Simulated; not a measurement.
# AuCs, PBE: a self-consistent calculation at fixed positions

Program: an electronic-structure code (development build), plane waves with its own PAW datasets. The cell is a known structure type with other elements put in, then strained and with its atoms displaced. It was generated, and needn't be a real material.

## Input

Lengths are in Å, energies in eV and positions fractional. Keys for the starting density, mixing and convergence are left out.

```yaml
crystal:
  lattice:
    - [3.870658, -0.009161, 0.076562]
    - [-0.009161, 4.184904, -0.041632]
    - [0.076562, -0.041632, 3.927442]
  atoms:
    - { symbol: Au, position: [0.005253, 0.007105, 0.997567] }
    - { symbol: Cs, position: [0.480031, 0.506113, 0.494727] }
kpoints:
  mp_grid: { grid: [5, 4, 5], shift: [0.5, 0.0, 0.5] }
magnetization:
  spin_polarized: false
scf:
  occupations: { method: fermi_dirac }
  lower_state_search: "off"
hamiltonian:
  pseudopotentials: { kind: paw }
  xc: pbe
basis:
  ecutwfc: 420
```

## Result

- Free energy: -18820.4384 eV per cell, -9410.2192 eV per atom (its zero depends on the PAW datasets)
- Energy extrapolated to zero smearing: -18820.4381 eV per cell
- Valence electrons: 28
- k-points at the start of the run: 51
- Spin: not polarised

Electrons near each atom are the smooth valence density's integral over a sphere (radii in Å: Au 1.40, Cs 1.40). The spheres may overlap, only waves up to 11 Å⁻¹ are summed, and the values aren't ionic charges.

| Atom | Electrons |
|---|---|
| Au 1 | 17.81 |
| Cs 2 | 6.72 |

Long-wave Fourier components of the smooth valence density, as its integral over the cell times exp(-iG·r), in electrons:

| h k l | d, Å | Re | Im |
|---|---|---|---|
| 0 1 0 | 4.184 | 9.88 | -0.47 |
| 0 0 1 | 3.925 | 9.73 | 0.07 |
| 1 0 0 | 3.868 | 9.72 | -1.03 |
| 0 1 -1 | 2.892 | 14.1 | -0.88 |
| 1 -1 0 | 2.846 | 13.8 | 0.56 |
| 1 1 0 | 2.835 | 13.8 | -0.64 |
| 0 1 1 | 2.834 | 13.8 | -0.34 |
| 1 0 1 | 2.811 | 13.6 | 0.20 |
| 1 0 -1 | 2.703 | 12.9 | -0.30 |
| 1 -1 1 | 2.352 | 7.51 | -0.06 |
| 1 1 1 | 2.314 | 7.38 | -0.72 |
| 1 1 -1 | 2.282 | 7.26 | -0.88 |
| 1 -1 -1 | 2.259 | 7.24 | -0.20 |
| 0 2 0 | 2.092 | 8.39 | -0.74 |

This state isn't known to be the ground state.
